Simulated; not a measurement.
# O6CdV2, PBE: a self-consistent calculation at fixed positions

Program: an electronic-structure code (development build), plane waves with its own PAW datasets. The cell is strained, with displaced atoms. It was generated, and needn't be a real material.

## Input

Lengths are in Å, energies in eV and positions fractional. Keys for the starting density, mixing and convergence are left out.

```yaml
crystal:
  lattice:
    - [0.000388, 3.619435, 0.008003]
    - [4.731878, -1.809209, -0.005051]
    - [2.645576, -0.014232, -6.571032]
  atoms:
    - { symbol: O, position: [0.333523, 0.632312, 0.559805] }
    - { symbol: O, position: [0.733922, 0.401881, 0.432845] }
    - { symbol: Cd, position: [0.936795, 0.00168, 0.019121] }
    - { symbol: V, position: [0.184115, 0.364574, 0.373025] }
    - { symbol: V, position: [0.78985, 0.608889, 0.654219] }
    - { symbol: O, position: [0.337367, 0.668543, 0.141794] }
    - { symbol: O, position: [0.635449, 0.345508, 0.884221] }
    - { symbol: O, position: [0.031398, 0.072786, 0.296538] }
    - { symbol: O, position: [0.97257, 0.950616, 0.712409] }
kpoints:
  mp_grid: { grid: [5, 4, 3], shift: [0.5, 0.0, 0.5] }
magnetization:
  spin_polarized: false
scf:
  occupations: { method: fermi_dirac }
  lower_state_search: "off"
hamiltonian:
  pseudopotentials: { kind: paw }
  xc: pbe
basis:
  ecutwfc: 420
```

## Result

- Free energy: -17487.1810 eV per cell, -1943.0201 eV per atom (its zero depends on the PAW datasets)
- Energy extrapolated to zero smearing: -17487.1810 eV per cell
- Valence electrons: 82
- k-points at the start of the run: 31
- Spin: not polarised

Electrons near each atom are the smooth valence density's integral over a sphere (radii in Å: O 0.95, Cd 1.40, V 1.40). The spheres may overlap, only waves up to 11 Å⁻¹ are summed, and the values aren't ionic charges.

| Atom | Electrons |
|---|---|
| O 1 | 5.71 |
| O 2 | 5.75 |
| Cd 3 | 18.68 |
| V 4 | 14.18 |
| V 5 | 13.88 |
| O 6 | 5.67 |
| O 7 | 5.71 |
| O 8 | 5.72 |
| O 9 | 5.59 |

Long-wave Fourier components of the smooth valence density, as its integral over the cell times exp(-iG·r), in electrons:

| h k l | d, Å | Re | Im |
|---|---|---|---|
| 0 0 1 | 6.570 | -2.18 | -1.73 |
| 0 1 1 | 4.510 | 15.3 | -2.12 |
| 0 1 0 | 4.389 | -1.84 | -0.93 |
| 1 0 0 | 3.348 | 19.7 | 6.00 |
| 1 -1 0 | 3.344 | 22.5 | 6.23 |
| 0 0 2 | 3.285 | 8.34 | -1.97 |
| 0 1 2 | 3.284 | 29.7 | -5.68 |
| 1 -1 -1 | 3.174 | -10.1 | 2.56 |
| 1 0 1 | 3.166 | -9.67 | 2.80 |
| 0 1 -1 | 3.147 | 30.9 | 2.78 |
| 1 0 -1 | 2.829 | 19.5 | 8.16 |
| 1 -1 1 | 2.818 | 22.3 | 3.21 |
| 1 -1 -2 | 2.537 | 0.88 | 7.55 |
| 1 0 2 | 2.526 | 5.08 | 2.88 |

This state isn't known to be the ground state.
